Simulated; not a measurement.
# Nd2Co2AlCH4RhNa2, a composed functional: a self-consistent calculation at fixed positions

Program: an electronic-structure code (development build), plane waves with its own PAW datasets. The cell is a stack of two films. It was generated, and needn't be a real material.

## Input

Lengths are in Å, energies in eV and positions fractional. Keys for the starting density, mixing and convergence are left out.

```yaml
crystal:
  lattice:
    - [5.503354, 0.001592, 0.055293]
    - [-2.433562, 4.974334, -0.021158]
    - [0.088697, 0.005915, 8.75734]
  atoms:
    - { symbol: Nd, position: [0.743763, 0.59945, 0.127316] }
    - { symbol: Nd, position: [0.209126, 0.079702, 0.466202] }
    - { symbol: Co, position: [0.235409, 0.639679, 0.292318] }
    - { symbol: Co, position: [0.663212, 0.052752, 0.312195] }
    - { symbol: Al, position: [0.372833, 0.950928, 0.041837] }
    - { symbol: C, position: [0.954042, 0.325401, 0.280011] }
    - { symbol: H, position: [0.545537, 0.391875, 0.852436] }
    - { symbol: H, position: [0.361859, 0.495197, 0.635431] }
    - { symbol: H, position: [0.928818, 0.073368, 0.685667] }
    - { symbol: H, position: [0.119882, 0.959843, 0.833311] }
    - { symbol: Rh, position: [0.25075, 0.250217, 0.756239] }
    - { symbol: Na, position: [0.626646, 0.886189, 0.844449] }
    - { symbol: Na, position: [0.85109, 0.585971, 0.616592] }
kpoints:
  mp_grid: { grid: [4, 4, 2], shift: [0.5, 0.5, 0.5] }
magnetization:
  spin_polarized: false
scf:
  occupations: { method: fermi_dirac }
  lower_state_search: standard
hamiltonian:
  pseudopotentials: { kind: paw }
  xc: { exchange: r2scan, correlation: pbe }
basis:
  ecutwfc: 500
```

## Result

- Free energy: -35188.6965 eV per cell, -2706.8228 eV per atom (its zero depends on the PAW datasets)
- Energy extrapolated to zero smearing: -35188.2781 eV per cell
- Valence electrons: 108
- k-points at the start of the run: 16
- Spin: not polarised

Electrons near each atom are the smooth valence density's integral over a sphere (radii in Å: Nd 1.40, Co 1.39, Al 1.40, C 1.06, H 0.66, Rh 1.40, Na 1.40). The spheres may overlap, only waves up to 11 Å⁻¹ are summed, and the values aren't ionic charges.

| Atom | Electrons |
|---|---|
| Nd 1 | 11.47 |
| Nd 2 | 11.53 |
| Co 3 | 16.97 |
| Co 4 | 17.11 |
| Al 5 | 1.87 |
| C 6 | 4.01 |
| H 7 | 0.67 |
| H 8 | 0.71 |
| H 9 | 0.69 |
| H 10 | 0.70 |
| Rh 11 | 16.65 |
| Na 12 | 8.43 |
| Na 13 | 8.20 |

Long-wave Fourier components of the smooth valence density, as its integral over the cell times exp(-iG·r), in electrons:

| h k l | d, Å | Re | Im |
|---|---|---|---|
| 0 0 1 | 8.756 | -13.3 | -14.9 |
| 0 1 0 | 4.975 | 4.63 | -0.73 |
| 1 0 0 | 4.944 | -3.17 | -5.23 |
| 1 -1 0 | 4.682 | 0.15 | 4.93 |
| 0 0 2 | 4.378 | -33.6 | 13.3 |
| 1 0 1 | 4.340 | 0.60 | 12.7 |
| 0 1 1 | 4.328 | 8.05 | 8.81 |
| 0 1 -1 | 4.323 | -20.6 | 5.65 |
| 1 0 -1 | 4.271 | -16.1 | 9.76 |
| 1 -1 1 | 4.158 | 15.9 | 36.1 |
| 1 -1 -1 | 4.101 | -5.66 | -29.8 |
| 1 0 2 | 3.308 | 14.6 | -4.85 |
| 0 1 2 | 3.289 | 7.55 | 27.1 |
| 0 1 -2 | 3.284 | -1.76 | -19.4 |

This state isn't known to be the ground state.
